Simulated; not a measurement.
# B4Y2Ir6, PBE: a self-consistent calculation at fixed positions

Program: an electronic-structure code (development build), plane waves with its own PAW datasets. The cell is strained, with displaced atoms. It was generated, and needn't be a real material.

## Input

Lengths are in Å, energies in eV and positions fractional. Keys for the starting density, mixing and convergence are left out.

```yaml
crystal:
  lattice:
    - [2.767171, 4.815897, 0.101444]
    - [5.565174, 0.036979, 3.19987]
    - [0.005024, -0.112503, -6.334704]
  atoms:
    - { symbol: B, position: [0.663414, 0.702461, 0.894886] }
    - { symbol: B, position: [0.63989, 0.656165, 0.30597] }
    - { symbol: B, position: [0.328146, 0.303244, 0.669358] }
    - { symbol: B, position: [0.380417, 0.293823, 0.170229] }
    - { symbol: "Y", position: [0.97904, 0.997729, 0.024802] }
    - { symbol: "Y", position: [0.985483, 0.001002, 0.510585] }
    - { symbol: Ir, position: [0.495967, 0.973995, 0.273999] }
    - { symbol: Ir, position: [0.533094, 0.983717, 0.757725] }
    - { symbol: Ir, position: [0.55731, 0.49362, 0.469053] }
    - { symbol: Ir, position: [0.493249, 0.518216, 0.996444] }
    - { symbol: Ir, position: [0.99666, 0.52542, 0.466918] }
    - { symbol: Ir, position: [0.011369, 0.477965, 0.988154] }
kpoints:
  mp_grid: { grid: [4, 4, 4], shift: [0.0, 0.5, 0.0] }
magnetization:
  spin_polarized: false
scf:
  occupations: { method: fermi_dirac }
  lower_state_search: "off"
hamiltonian:
  pseudopotentials: { kind: paw }
  xc: pbe
basis:
  ecutwfc: 420
```

## Result

- Free energy: -79937.9413 eV per cell, -6661.4951 eV per atom (its zero depends on the PAW datasets)
- Energy extrapolated to zero smearing: -79937.8563 eV per cell
- Valence electrons: 136
- k-points at the start of the run: 32
- Spin: not polarised

Electrons near each atom are the smooth valence density's integral over a sphere (radii in Å: B 1.15, Y 1.40, Ir 1.40). The spheres may overlap, only waves up to 11 Å⁻¹ are summed, and the values aren't ionic charges.

| Atom | Electrons |
|---|---|
| B 1 | 3.20 |
| B 2 | 3.71 |
| B 3 | 2.93 |
| B 4 | 2.93 |
| Y 5 | 8.93 |
| Y 6 | 8.91 |
| Ir 7 | 16.53 |
| Ir 8 | 16.26 |
| Ir 9 | 16.28 |
| Ir 10 | 16.36 |
| Ir 11 | 16.15 |
| Ir 12 | 16.21 |

Long-wave Fourier components of the smooth valence density, as its integral over the cell times exp(-iG·r), in electrons:

| h k l | d, Å | Re | Im |
|---|---|---|---|
| 0 0 1 | 5.330 | 0.04 | -5.67 |
| 0 1 -1 | 5.266 | -3.74 | -5.48 |
| 0 1 0 | 4.837 | -14.6 | 4.77 |
| 1 0 0 | 4.823 | -15.6 | 7.96 |
| 1 1 0 | 4.808 | -16.4 | -3.81 |
| 1 1 -1 | 4.245 | 5.63 | 2.92 |
| 1 0 1 | 4.107 | -1.36 | -3.72 |
| 1 0 -1 | 3.209 | 0.79 | -4.68 |
| 1 2 -1 | 3.172 | 4.84 | 5.87 |
| 0 1 -2 | 3.166 | -42.6 | 8.06 |
| 1 1 1 | 3.140 | -2.81 | -0.82 |
| 1 -1 1 | 3.122 | -1.40 | 8.77 |
| 0 1 1 | 2.889 | -0.16 | 2.24 |
| 0 2 -1 | 2.858 | -1.13 | 5.12 |

This state isn't known to be the ground state.
